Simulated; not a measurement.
# HoClC2H6, PBE: a self-consistent calculation at fixed positions

Program: an electronic-structure code (development build), plane waves with its own PAW datasets. The system is an isolated atom, molecule or cluster in a periodic box.

## Input

Lengths are in Å, energies in eV and positions fractional. Keys for the starting density, mixing and convergence are left out.

```yaml
crystal:
  lattice:
    - [12.533113, 0.0, 0.0]
    - [0.0, 9.243933, 0.0]
    - [0.0, 0.0, 12.253902]
  atoms:
    - { symbol: Ho, position: [0.528328517, 0.591144127, 0.541625118], spin: 4 }
    - { symbol: Cl, position: [0.61477724, 0.401723041, 0.696953595] }
    - { symbol: C, position: [0.337239814, 0.526942441, 0.511131325] }
    - { symbol: H, position: [0.334440615, 0.409698716, 0.489390288] }
    - { symbol: H, position: [0.296295187, 0.545543514, 0.597243608] }
    - { symbol: H, position: [0.300998911, 0.596264631, 0.4457054] }
    - { symbol: C, position: [0.622945956, 0.542110034, 0.356420465] }
    - { symbol: H, position: [0.606001612, 0.416410178, 0.347730019] }
    - { symbol: H, position: [0.588534773, 0.598276959, 0.303046405] }
    - { symbol: H, position: [0.703704813, 0.562238565, 0.370597021] }
kpoints:
  mp_grid: { grid: [1, 1, 1], shift: [0.0, 0.0, 0.0] }
magnetization:
  spin_polarized: true
scf:
  occupations: { method: fermi_dirac }
hamiltonian:
  pseudopotentials: { kind: paw }
  xc: pbe
basis:
  ecutwfc: 420
```

## Result

- Free energy: -12996.9567 eV per cell, -1299.6957 eV per atom (its zero depends on the PAW datasets)
- Energy extrapolated to zero smearing: -12996.9170 eV per cell
- Valence electrons: 42
- k-points at the start of the run: 1
- Spin: collinear
- Total spin moment of the cell: about 4.0 μB

Electrons near each atom are the smooth valence density's integral over a sphere (radii in Å: Ho 1.40, Cl 1.28, C 1.06, H 0.66). The spheres may overlap, only waves up to 11 Å⁻¹ are summed, and the values aren't ionic charges. The spin moments are the program's own, from other spheres that don't overlap.

| Atom | Electrons | Spin moment, μB |
|---|---|---|
| Ho 1 | 18.72 | 3.59 |
| Cl 2 | 6.14 | -0.01 |
| C 3 | 4.19 | 0.02 |
| H 4 | 0.83 | 0.00 |
| H 5 | 0.76 | 0.00 |
| H 6 | 0.83 | 0.00 |
| C 7 | 4.44 | 0.02 |
| H 8 | 0.76 | 0.00 |
| H 9 | 1.08 | 0.00 |
| H 10 | 0.92 | 0.00 |

Long-wave Fourier components of the smooth valence density, as its integral over the cell times exp(-iG·r), in electrons:

| h k l | d, Å | Re | Im |
|---|---|---|---|
| 1 0 0 | 12.533 | -32.6 | 6.89 |
| 0 0 1 | 12.254 | -32.0 | 6.65 |
| 0 1 0 | 9.244 | -34.6 | 8.76 |
| 1 0 1 | 8.762 | 24.5 | -7.86 |
| 1 0 -1 | 8.762 | 26.4 | 4.27 |
| 1 1 0 | 7.439 | 27.2 | -13.4 |
| 1 -1 0 | 7.439 | 26.1 | 3.10 |
| 0 1 1 | 7.380 | 28.8 | -14.8 |
| 0 1 -1 | 7.380 | 24.4 | -5.36 |
| 1 1 1 | 6.359 | -20.9 | 17.4 |
| 1 1 -1 | 6.359 | -19.6 | 3.18 |
| 1 -1 1 | 6.359 | -20.5 | -6.28 |
| 1 -1 -1 | 6.359 | -22.7 | -9.83 |
| 2 0 0 | 6.267 | 14.2 | -13.2 |

This state isn't known to be the ground state.
